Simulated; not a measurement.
# RuNH3S, LDA: a self-consistent calculation at fixed positions

Program: an electronic-structure code (development build), plane waves with its own PAW datasets. The system is an isolated atom, molecule or cluster in a periodic box.

## Input

Lengths are in Å, energies in eV and positions fractional. Keys for the starting density, mixing and convergence are left out.

```yaml
crystal:
  lattice:
    - [11.875016, 0.0, 0.0]
    - [0.0, 15.093413, 0.0]
    - [0.0, 0.0, 12.673621]
  atoms:
    - { symbol: Ru, position: [0.521959179, 0.485549816, 0.4643489], spin: 2 }
    - { symbol: "N", position: [0.515735133, 0.617025587, 0.516494842] }
    - { symbol: H, position: [0.543558739, 0.623187344, 0.591698699] }
    - { symbol: H, position: [0.564240066, 0.657157995, 0.469573667] }
    - { symbol: H, position: [0.435759934, 0.643101792, 0.512808943] }
    - { symbol: S, position: [0.526015795, 0.342842005, 0.408301301] }
kpoints:
  mp_grid: { grid: [1, 1, 1], shift: [0.0, 0.0, 0.0] }
magnetization:
  spin_polarized: true
scf:
  occupations: { method: fermi_dirac }
hamiltonian:
  pseudopotentials: { kind: paw }
  xc: lda
basis:
  ecutwfc: 420
```

## Result

- Free energy: -7043.5890 eV per cell, -1173.9315 eV per atom (its zero depends on the PAW datasets)
- Energy extrapolated to zero smearing: -7043.4852 eV per cell
- Valence electrons: 30
- k-points at the start of the run: 1
- Spin: collinear
- Total spin moment of the cell: about 3.9 μB

Electrons near each atom are the smooth valence density's integral over a sphere (radii in Å: Ru 1.40, N 1.02, H 0.66, S 1.32). The spheres may overlap, only waves up to 11 Å⁻¹ are summed, and the values aren't ionic charges. The spin moments are the program's own, from other spheres that don't overlap.

| Atom | Electrons | Spin moment, μB |
|---|---|---|
| Ru 1 | 14.84 | 1.76 |
| N 2 | 5.50 | -0.01 |
| H 3 | 0.95 | 0.00 |
| H 4 | 0.93 | 0.00 |
| H 5 | 0.92 | 0.00 |
| S 6 | 5.12 | 0.44 |

Long-wave Fourier components of the smooth valence density, as its integral over the cell times exp(-iG·r), in electrons:

| h k l | d, Å | Re | Im |
|---|---|---|---|
| 0 1 0 | 15.093 | -24.3 | -1.25 |
| 0 0 1 | 12.674 | -27.4 | -5.84 |
| 1 0 0 | 11.875 | -28.4 | 3.80 |
| 0 1 1 | 9.706 | 18.9 | 4.81 |
| 0 1 -1 | 9.706 | 25.9 | -4.10 |
| 1 1 0 | 9.333 | 23.5 | -2.00 |
| 1 -1 0 | 9.333 | 22.6 | -4.15 |
| 1 0 1 | 8.665 | 26.9 | 2.05 |
| 1 0 -1 | 8.665 | 25.1 | -8.91 |
| 0 2 0 | 7.547 | 12.3 | 0.65 |
| 1 1 1 | 7.515 | -19.0 | -2.13 |
| 1 1 -1 | 7.515 | -24.3 | 7.26 |
| 1 -1 1 | 7.515 | -24.9 | -0.65 |
| 1 -1 -1 | 7.515 | -17.1 | 6.78 |

This state isn't known to be the ground state.
